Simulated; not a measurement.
# NiF6Mg, r2SCAN: a self-consistent calculation at fixed positions

Program: an electronic-structure code (development build), plane waves with its own PAW datasets. The cell is a known structure type with other elements put in, at an estimated volume. It was generated, and needn't be a real material.

## Input

Lengths are in Å, energies in eV and positions fractional. Keys for the starting density, mixing and convergence are left out.

```yaml
crystal:
  lattice:
    - [5.03087019, 0.0, 0.0]
    - [-2.5154351, 4.35686599, 0.0]
    - [0.0, -2.90457401, 4.32925619]
  atoms:
    - { symbol: Ni, position: [0.0, 0.0, 0.0] }
    - { symbol: F, position: [0.245, 0.9, 0.76] }
    - { symbol: F, position: [0.86, 0.105, 0.76] }
    - { symbol: F, position: [0.655, 0.515, 0.76] }
    - { symbol: F, position: [0.755, 0.1, 0.24] }
    - { symbol: F, position: [0.14, 0.895, 0.24] }
    - { symbol: F, position: [0.345, 0.485, 0.24] }
    - { symbol: Mg, position: [0.5, 0.0, 0.5] }
kpoints:
  mp_grid: { grid: [4, 5, 4], shift: [0.5, 0.5, 0.0] }
magnetization:
  spin_polarized: true
scf:
  occupations: { method: gaussian, width: 0.1165 }
hamiltonian:
  pseudopotentials: { kind: paw }
  xc: r2scan
basis:
  ecutwfc: 500
```

## Result

- Free energy: -12632.5042 eV per cell, -1579.0630 eV per atom (its zero depends on the PAW datasets)
- Energy extrapolated to zero smearing: -12632.5042 eV per cell
- Valence electrons: 70
- k-points at the start of the run: 40
- Spin: collinear, with every site's spin moment under 0.01 μB

Electrons near each atom are the smooth valence density's integral over a sphere (radii in Å: Ni 1.38, F 0.96, Mg 1.40). The spheres may overlap, only waves up to 11 Å⁻¹ are summed, and the values aren't ionic charges.

| Atom | Electrons |
|---|---|
| Ni 1 | 18.97 |
| F 2 | 6.72 |
| F 3 | 6.72 |
| F 4 | 6.72 |
| F 5 | 6.72 |
| F 6 | 6.72 |
| F 7 | 6.72 |
| Mg 8 | 10.16 |

Long-wave Fourier components of the smooth valence density, as its integral over the cell times exp(-iG·r), in electrons:

| h k l | d, Å | Re | Im |
|---|---|---|---|
| 0 0 1 | 4.329 | 9.41 | 0.00 |
| 0 1 -1 | 4.131 | 8.25 | 0.00 |
| 1 0 0 | 4.131 | 8.25 | 0.00 |
| 1 -1 0 | 4.131 | 8.25 | 0.00 |
| 1 -1 1 | 3.618 | 28.8 | 0.00 |
| 0 1 0 | 3.618 | 28.8 | 0.00 |
| 1 0 -1 | 3.618 | 28.8 | 0.00 |
| 0 1 -2 | 2.603 | 12.9 | 0.00 |
| 1 0 1 | 2.603 | 12.9 | 0.00 |
| 1 -1 -1 | 2.603 | 12.9 | 0.00 |
| 1 1 -1 | 2.515 | 5.74 | 0.00 |
| 1 -2 1 | 2.515 | 5.74 | 0.00 |
| 2 -1 0 | 2.515 | 5.74 | 0.00 |
| 1 0 -2 | 2.231 | 4.75 | 0.00 |

This state isn't known to be the ground state.
